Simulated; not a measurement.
# B10Si6As2Li6, PBEsol: a self-consistent calculation at fixed positions

Program: an electronic-structure code (development build), plane waves with its own PAW datasets. The cell is a stack of two films. It was generated, and needn't be a real material.

## Input

Lengths are in Å, energies in eV and positions fractional. Keys for the starting density, mixing and convergence are left out.

```yaml
crystal:
  lattice:
    - [9.88772, 0.228261, -0.045822]
    - [0.080769, 3.694636, 0.027884]
    - [-0.037835, 0.065066, 8.479167]
  atoms:
    - { symbol: B, position: [0.146792, 0.492725, 0.252983] }
    - { symbol: B, position: [0.650616, 0.524199, 0.245576] }
    - { symbol: B, position: [0.036274, 0.001612, 0.092123] }
    - { symbol: B, position: [0.541215, 0.996311, 0.415589] }
    - { symbol: B, position: [0.248284, 0.015229, 0.421131] }
    - { symbol: B, position: [0.751331, 0.014547, 0.111457] }
    - { symbol: B, position: [0.886444, 0.501615, 0.381604] }
    - { symbol: B, position: [0.39575, 0.484578, 0.131984] }
    - { symbol: Si, position: [0.896419, 0.03446, 0.233607] }
    - { symbol: Si, position: [0.39838, 0.03397, 0.271546] }
    - { symbol: B, position: [0.887202, 0.504082, 0.090855] }
    - { symbol: B, position: [0.40063, 0.472614, 0.404849] }
    - { symbol: Si, position: [0.542092, 0.986248, 0.046227] }
    - { symbol: Si, position: [0.044602, 0.002969, 0.441083] }
    - { symbol: Si, position: [0.741664, 0.995348, 0.471742] }
    - { symbol: Si, position: [0.247169, 0.984487, 0.037471] }
    - { symbol: As, position: [0.351539, 0.906006, 0.73905] }
    - { symbol: As, position: [0.930837, 0.924073, 0.615392] }
    - { symbol: Li, position: [0.251386, 0.413707, 0.879084] }
    - { symbol: Li, position: [0.757995, 0.905549, 0.908022] }
    - { symbol: Li, position: [0.764877, 0.335876, 0.61985] }
    - { symbol: Li, position: [0.110478, 0.887531, 0.889894] }
    - { symbol: Li, position: [0.917795, 0.388862, 0.878219] }
    - { symbol: Li, position: [0.508572, 0.443784, 0.7365] }
kpoints:
  mp_grid: { grid: [2, 5, 2], shift: [0.0, 0.5, 0.0] }
magnetization:
  spin_polarized: false
scf:
  occupations: { method: fermi_dirac, width: 0.0237 }
  lower_state_search: "off"
hamiltonian:
  pseudopotentials: { kind: paw }
  xc: pbesol
basis:
  ecutwfc: 420
```

## Result

- Free energy: -16069.4477 eV per cell, -669.5603 eV per atom (its zero depends on the PAW datasets)
- Energy extrapolated to zero smearing: -16069.4411 eV per cell
- Valence electrons: 102
- k-points at the start of the run: 12
- Spin: not polarised

Electrons near each atom are the smooth valence density's integral over a sphere (radii in Å: B 1.15, Si 1.40, As 1.40, Li 1.40). The spheres may overlap, only waves up to 11 Å⁻¹ are summed, and the values aren't ionic charges.

| Atom | Electrons |
|---|---|
| B 1 | 2.12 |
| B 2 | 2.14 |
| B 3 | 2.82 |
| B 4 | 2.71 |
| B 5 | 2.61 |
| B 6 | 2.97 |
| B 7 | 2.59 |
| B 8 | 2.62 |
| Si 9 | 4.71 |
| Si 10 | 4.51 |
| B 11 | 2.56 |
| B 12 | 2.46 |
| Si 13 | 3.28 |
| Si 14 | 4.33 |
| Si 15 | 3.80 |
| Si 16 | 3.59 |
| As 17 | 13.96 |
| As 18 | 14.78 |
| Li 19 | 3.47 |
| Li 20 | 3.24 |
| Li 21 | 3.67 |
| Li 22 | 3.63 |
| Li 23 | 3.10 |
| Li 24 | 2.81 |

Long-wave Fourier components of the smooth valence density, as its integral over the cell times exp(-iG·r), in electrons:

| h k l | d, Å | Re | Im |
|---|---|---|---|
| 1 0 0 | 9.880 | 6.38 | -2.58 |
| 0 0 1 | 8.478 | -5.89 | 6.65 |
| 1 0 -1 | 6.465 | -11.6 | -6.32 |
| 1 0 1 | 6.404 | 0.78 | -5.40 |
| 2 0 0 | 4.940 | 2.16 | 26.4 |
| 2 0 -1 | 4.286 | 8.04 | -7.44 |
| 2 0 1 | 4.251 | -20.8 | -8.28 |
| 0 0 2 | 4.239 | -6.92 | -7.85 |
| 1 0 -2 | 3.909 | 2.22 | 17.8 |
| 1 0 2 | 3.882 | 19.1 | 2.77 |
| 0 1 0 | 3.692 | 23.5 | 8.02 |
| 1 1 0 | 3.510 | 8.76 | -1.31 |
| 1 -1 0 | 3.408 | 1.95 | -4.08 |
| 0 1 1 | 3.404 | -15.1 | 9.33 |

This state isn't known to be the ground state.
